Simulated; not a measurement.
# TeLi2, r2SCAN: a self-consistent calculation at fixed positions

Program: an electronic-structure code (development build), plane waves with its own PAW datasets. The cell is strained, with displaced atoms. It was generated, and needn't be a real material.

## Input

Lengths are in Å, energies in eV and positions fractional. Keys for the starting density, mixing and convergence are left out.

```yaml
crystal:
  lattice:
    - [-0.080046, 3.329531, 3.222621]
    - [3.218675, 0.006074, 3.136501]
    - [3.290284, 3.31502, -0.065535]
  atoms:
    - { symbol: Te, position: [0.962012, 0.97401, 0.96366] }
    - { symbol: Li, position: [0.266716, 0.351193, 0.175528] }
    - { symbol: Li, position: [0.753324, 0.776856, 0.718981] }
kpoints:
  mp_grid: { grid: [5, 5, 5], shift: [0.5, 0.0, 0.0] }
magnetization:
  spin_polarized: false
scf:
  occupations: { method: fermi_dirac, width: 0.0609 }
  lower_state_search: "off"
hamiltonian:
  pseudopotentials: { kind: paw }
  xc: r2scan
basis:
  ecutwfc: 500
```

## Result

- Free energy: -7408.1438 eV per cell, -2469.3813 eV per atom (its zero depends on the PAW datasets)
- Energy extrapolated to zero smearing: -7408.1438 eV per cell
- Valence electrons: 22
- k-points at the start of the run: 63
- Spin: not polarised

Electrons near each atom are the smooth valence density's integral over a sphere (radii in Å: Te 1.40, Li 1.40). The spheres may overlap, only waves up to 11 Å⁻¹ are summed, and the values aren't ionic charges.

| Atom | Electrons |
|---|---|
| Te 1 | 14.30 |
| Li 2 | 2.74 |
| Li 3 | 2.70 |

Long-wave Fourier components of the smooth valence density, as the integral over the cell of the density times exp(-iG·r), in electrons:

| h k l | d, Å | Re | Im |
|---|---|---|---|
| 1 0 0 | 3.851 | 11.0 | 2.73 |
| 0 0 1 | 3.829 | 11.7 | 2.77 |
| 1 1 1 | 3.725 | 9.57 | 6.56 |
| 0 1 0 | 3.716 | 10.2 | 2.23 |
| 1 0 1 | 3.319 | 5.51 | 3.62 |
| 0 1 1 | 3.292 | 5.66 | 4.20 |
| 1 1 0 | 3.210 | 5.96 | 5.58 |
| 1 0 -1 | 2.353 | 10.2 | -1.16 |
| 1 -1 0 | 2.340 | 10.1 | 1.57 |
| 1 1 2 | 2.335 | 7.88 | 6.07 |
| 2 1 1 | 2.314 | 7.70 | 4.79 |
| 0 1 -1 | 2.300 | 9.25 | -2.45 |
| 1 2 1 | 2.246 | 7.31 | 3.35 |
| 1 -1 -1 | 2.011 | 5.68 | -0.97 |

This state isn't known to be the ground state.
